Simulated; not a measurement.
# Ba2Th2O6, PBE: a self-consistent calculation at fixed positions

Program: an electronic-structure code (development build), plane waves with its own PAW datasets. The cell is strained, with displaced atoms. It was generated, and needn't be a real material.

## Input

Lengths are in Å, energies in eV and positions fractional. Keys for the starting density, mixing and convergence are left out.

```yaml
crystal:
  lattice:
    - [9.00822, 0.014502, -0.001177]
    - [0.007251, 4.436932, -0.006139]
    - [-0.000588, -0.006139, 4.477717]
  atoms:
    - { symbol: Ba, position: [0.995184, 0.004405, 0.002873] }
    - { symbol: Ba, position: [0.505107, 0.000253, 0.991368] }
    - { symbol: Th, position: [0.254157, 0.509747, 0.507001] }
    - { symbol: Th, position: [0.753782, 0.488228, 0.499506] }
    - { symbol: O, position: [0.254021, 0.488884, 0.991718] }
    - { symbol: O, position: [0.746966, 0.514033, 0.989809] }
    - { symbol: O, position: [0.003866, 0.497016, 0.509962] }
    - { symbol: O, position: [0.491902, 0.511009, 0.493922] }
    - { symbol: O, position: [0.241942, 0.007794, 0.500047] }
    - { symbol: O, position: [0.745154, 0.987568, 0.502815] }
kpoints:
  mp_grid: { grid: [2, 4, 4], shift: [0.5, 0.0, 0.0] }
magnetization:
  spin_polarized: false
scf:
  occupations: { method: fermi_dirac }
  lower_state_search: "off"
hamiltonian:
  pseudopotentials: { kind: paw }
  xc: pbe
basis:
  ecutwfc: 420
```

## Result

- Free energy: -41788.1263 eV per cell, -4178.8126 eV per atom (its zero depends on the PAW datasets)
- Energy extrapolated to zero smearing: -41788.1263 eV per cell
- Valence electrons: 80
- k-points at the start of the run: 16
- Spin: not polarised

Electrons near each atom are the smooth valence density's integral over a sphere (radii in Å: Ba 1.40, Th 1.40, O 0.95). The spheres may overlap, only waves up to 11 Å⁻¹ are summed, and the values aren't ionic charges.

| Atom | Electrons |
|---|---|
| Ba 1 | 7.30 |
| Ba 2 | 7.30 |
| Th 3 | 9.08 |
| Th 4 | 8.97 |
| O 5 | 5.72 |
| O 6 | 5.72 |
| O 7 | 5.71 |
| O 8 | 5.72 |
| O 9 | 5.73 |
| O 10 | 5.74 |

Long-wave Fourier components of the smooth valence density, as its integral over the cell times exp(-iG·r), in electrons:

| h k l | d, Å | Re | Im |
|---|---|---|---|
| 1 0 0 | 9.008 | -0.16 | 0.02 |
| 2 0 0 | 4.504 | -13.3 | 0.14 |
| 0 0 1 | 4.478 | -13.3 | 1.37 |
| 0 1 0 | 4.437 | -13.2 | 0.28 |
| 1 0 -1 | 4.010 | -0.46 | 0.59 |
| 1 0 1 | 4.009 | -0.20 | 0.87 |
| 1 1 0 | 3.985 | -0.32 | 0.09 |
| 1 -1 0 | 3.975 | 1.00 | 1.40 |
| 2 0 -1 | 3.176 | 6.86 | 0.68 |
| 2 0 1 | 3.175 | 6.94 | -0.45 |
| 2 1 0 | 3.166 | 6.85 | -1.59 |
| 0 1 -1 | 3.156 | 6.79 | 0.28 |
| 2 -1 0 | 3.156 | 6.77 | -1.51 |
| 0 1 1 | 3.147 | 6.70 | -0.97 |

This state isn't known to be the ground state.
